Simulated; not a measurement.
# Ge2Al2Nd, r2SCAN with spin-orbit coupling: a self-consistent calculation at fixed positions

Program: an electronic-structure code (development build), plane waves with its own PAW datasets. The cell matches entry 1537017 of the Crystallography Open Database, at 1.010 times its volume per atom.

## Input

Lengths are in Å, energies in eV and positions fractional. Keys for the starting density, mixing and convergence are left out.

```yaml
crystal:
  lattice:
    - [2.141216, 3.708692, 0.0]
    - [-2.141216, 3.708692, 0.0]
    - [0.0, 0.0, 6.853495]
  atoms:
    - { symbol: Ge, position: [0.3333, 0.3334, 0.26545] }
    - { symbol: Ge, position: [0.6667, 0.6666, 0.73455] }
    - { symbol: Al, position: [0.3333, 0.3334, 0.6423] }
    - { symbol: Al, position: [0.6667, 0.6666, 0.3577] }
    - { symbol: Nd, position: [0.0, 0.0, 0.0], spin: 3, spin_axis: [0.5, 0.86603, 0.0] }
kpoints:
  mp_grid: { grid: [5, 5, 3], shift: [0.0, 0.0, 0.5] }
magnetization:
  noncollinear: true
  spin_orbit: true
scf:
  occupations: { method: fermi_dirac, width: 0.047 }
hamiltonian:
  pseudopotentials: { kind: paw_fr }
  xc: r2scan
basis:
  ecutwfc: 500
```

## Result

- Free energy: -17012.9212 eV per cell, -3402.5842 eV per atom (its zero depends on the PAW datasets)
- Energy extrapolated to zero smearing: -17012.9066 eV per cell
- Valence electrons: 48
- k-points at the start of the run: 38
- Spin: spinor wavefunctions
- Total spin moment of the cell: about (1.7, 2.9, 0.0) μB

Electrons near each atom are the smooth valence density's integral over a sphere (radii in Å: Ge 1.40, Al 1.40, Nd 1.40). The spheres may overlap, only waves up to 11 Å⁻¹ are summed, and the values aren't ionic charges. The spin moments are the program's own, under a smooth weight round each atom that overlaps its neighbours', so an atom can show some of a neighbour's spin and they needn't add up to the total.

| Atom | Electrons | Spin moment (x, y, z), μB |
|---|---|---|
| Ge 1 | 13.22 | -0.01, -0.01, 0.00 |
| Ge 2 | 13.22 | -0.01, -0.01, 0.00 |
| Al 3 | 2.15 | 0.00, 0.00, 0.00 |
| Al 4 | 2.15 | 0.00, 0.00, 0.00 |
| Nd 5 | 11.55 | 1.54, 2.66, 0.00 |

Long-wave Fourier components of the smooth valence density, as its integral over the cell times exp(-iG·r), in electrons:

| h k l | d, Å | Re | Im |
|---|---|---|---|
| 0 0 1 | 6.854 | 6.52 | 0.00 |
| 0 1 0 | 3.709 | -3.64 | 0.00 |
| 1 0 0 | 3.709 | -3.62 | 0.00 |
| 1 1 0 | 3.709 | -3.62 | 0.00 |
| 0 0 2 | 3.427 | -13.3 | 0.00 |
| 0 1 1 | 3.262 | -8.09 | 0.00 |
| 0 1 -1 | 3.262 | 25.3 | 0.00 |
| 1 0 1 | 3.262 | -8.10 | 0.00 |
| 1 0 -1 | 3.262 | 25.3 | 0.00 |
| 1 1 1 | 3.262 | 25.3 | 0.00 |
| 1 1 -1 | 3.262 | -8.10 | 0.00 |
| 0 1 2 | 2.517 | 16.4 | 0.00 |
| 0 1 -2 | 2.517 | 11.0 | 0.00 |
| 1 0 2 | 2.517 | 16.4 | 0.00 |

A later search on this cell and these settings reached a lower state, so the state above isn't the ground state. An open f shell has many self-consistent states, and a run often ends in a higher one.
